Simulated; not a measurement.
# S2Si2Cr2, HSE06: a self-consistent calculation at fixed positions

Program: an electronic-structure code (development build), plane waves with its own PAW datasets. The cell is a known structure type with other elements put in, at an estimated volume. It was generated, and needn't be a real material.

## Input

Lengths are in Å, energies in eV and positions fractional. Keys for the starting density, mixing and convergence are left out.

```yaml
crystal:
  lattice:
    - [3.40568788, 0.0, 0.0]
    - [0.0, 3.40568788, 0.0]
    - [0.0, 0.0, 7.74063691]
  atoms:
    - { symbol: S, position: [0.0, 0.5, 0.622], spin: 0.0 }
    - { symbol: S, position: [0.5, 0.0, 0.378], spin: 0.0 }
    - { symbol: Si, position: [0.0, 0.0, 0.0], spin: 0.0 }
    - { symbol: Si, position: [0.5, 0.5, 0.0], spin: 0.0 }
    - { symbol: Cr, position: [0.0, 0.5, 0.2725], spin: 3.0 }
    - { symbol: Cr, position: [0.5, 0.0, 0.7275], spin: 3.0 }
kpoints:
  mp_grid: { grid: [3, 3, 1], shift: [0, 0, 0] }
magnetization:
  spin_polarized: true
scf:
  occupations: { method: fermi_dirac }
hamiltonian:
  pseudopotentials: { kind: paw }
  xc: hse06
basis:
  ecutwfc: 420
```

## Result

The hybrid ran on the mesh above. Its free energy and density were then corrected to a 5×5×3 mesh, by adding the change that a PBE run showed between the two meshes.

- Free energy: -9831.8423 eV per cell, -1638.6404 eV per atom (its zero depends on the PAW datasets)
- Valence electrons: 48
- k-points at the start of the run: 3
- Spin: collinear
- Total spin moment of the cell: about 4.9 μB

Electrons near each atom are the smooth valence density's integral over a sphere (radii in Å: S 1.32, Si 1.40, Cr 1.40). The spheres may overlap, only waves up to 11 Å⁻¹ are summed, and the values aren't ionic charges. The spin moments are the program's own, from other spheres that don't overlap.

| Atom | Electrons | Spin moment, μB |
|---|---|---|
| S 1 | 5.35 | -0.33 |
| S 2 | 5.35 | -0.33 |
| Si 3 | 3.67 | -0.21 |
| Si 4 | 3.67 | -0.21 |
| Cr 5 | 13.22 | 3.09 |
| Cr 6 | 13.22 | 3.09 |

Long-wave Fourier components of the smooth valence density, as its integral over the cell times exp(-iG·r), in electrons:

| h k l | d, Å | Re | Im |
|---|---|---|---|
| 0 0 1 | 7.741 | -4.70 | 0.00 |
| 0 0 2 | 3.870 | -16.7 | 0.00 |
| 0 1 1 | 3.117 | 0.00 | 15.2 |
| 0 1 -1 | 3.117 | 0.00 | -15.2 |
| 1 0 1 | 3.117 | 0.00 | -15.2 |
| 1 0 -1 | 3.117 | 0.00 | 15.2 |
| 0 0 3 | 2.580 | 10.6 | 0.00 |
| 0 1 2 | 2.557 | 0.00 | -0.83 |
| 0 1 -2 | 2.557 | 0.00 | 0.83 |
| 1 0 2 | 2.557 | 0.00 | 0.83 |
| 1 0 -2 | 2.557 | 0.00 | -0.83 |
| 1 1 0 | 2.408 | -18.2 | 0.00 |
| 1 -1 0 | 2.408 | -18.2 | 0.00 |
| 1 1 1 | 2.300 | 4.73 | 0.00 |

This state isn't known to be the ground state. A hybrid can settle in a wrong state on a partly filled d or f shell, so these values are doubtful.
